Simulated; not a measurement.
# CsHgCl3, PBE: a self-consistent calculation at fixed positions

Program: an electronic-structure code (development build), plane waves with its own PAW datasets. The cell is a known structure type with other elements put in, at an estimated volume. It was generated, and needn't be a real material.

## Input

Lengths are in Å, energies in eV and positions fractional. Keys for the starting density, mixing and convergence are left out.

```yaml
crystal:
  lattice:
    - [5.644834, 0.0, 0.0]
    - [0.0, 5.644834, 0.0]
    - [0.0, 0.0, 5.644834]
  atoms:
    - { symbol: Cs, position: [0.0, 0.0, 0.0] }
    - { symbol: Hg, position: [0.5, 0.5, 0.5] }
    - { symbol: Cl, position: [0.0, 0.5, 0.5] }
    - { symbol: Cl, position: [0.5, 0.0, 0.5] }
    - { symbol: Cl, position: [0.5, 0.5, 0.0] }
kpoints:
  mp_grid: { grid: [3, 3, 3], shift: [0.0, 0.0, 0.0] }
magnetization:
  spin_polarized: false
scf:
  occupations: { method: fermi_dirac }
  lower_state_search: "off"
hamiltonian:
  pseudopotentials: { kind: paw }
  xc: pbe
basis:
  ecutwfc: 420
```

## Result

- Free energy: -22728.4061 eV per cell, -4545.6812 eV per atom (its zero depends on the PAW datasets)
- Energy extrapolated to zero smearing: -22728.3882 eV per cell
- Valence electrons: 50
- k-points at the start of the run: 4
- Spin: not polarised

Electrons near each atom are the smooth valence density's integral over a sphere (radii in Å: Cs 1.40, Hg 1.40, Cl 1.28). The spheres may overlap, only waves up to 11 Å⁻¹ are summed, and the values aren't ionic charges.

| Atom | Electrons |
|---|---|
| Cs 1 | 6.67 |
| Hg 2 | 18.28 |
| Cl 3 | 6.12 |
| Cl 4 | 6.12 |
| Cl 5 | 6.12 |

Long-wave Fourier components of the smooth valence density, as its integral over the cell times exp(-iG·r), in electrons:

| h k l | d, Å | Re | Im |
|---|---|---|---|
| 0 0 1 | 5.645 | -16.7 | 0.00 |
| 0 1 0 | 5.645 | -16.7 | 0.00 |
| 1 0 0 | 5.645 | -16.7 | 0.00 |
| 0 1 1 | 3.991 | 14.8 | 0.00 |
| 0 1 -1 | 3.991 | 14.8 | 0.00 |
| 1 0 1 | 3.991 | 14.8 | 0.00 |
| 1 0 -1 | 3.991 | 14.8 | 0.00 |
| 1 1 0 | 3.991 | 14.8 | 0.00 |
| 1 -1 0 | 3.991 | 14.8 | 0.00 |
| 1 1 1 | 3.259 | 1.98 | 0.00 |
| 1 1 -1 | 3.259 | 1.98 | 0.00 |
| 1 -1 1 | 3.259 | 1.98 | 0.00 |
| 1 -1 -1 | 3.259 | 1.98 | 0.00 |
| 0 0 2 | 2.822 | 24.0 | 0.00 |

This state isn't known to be the ground state.
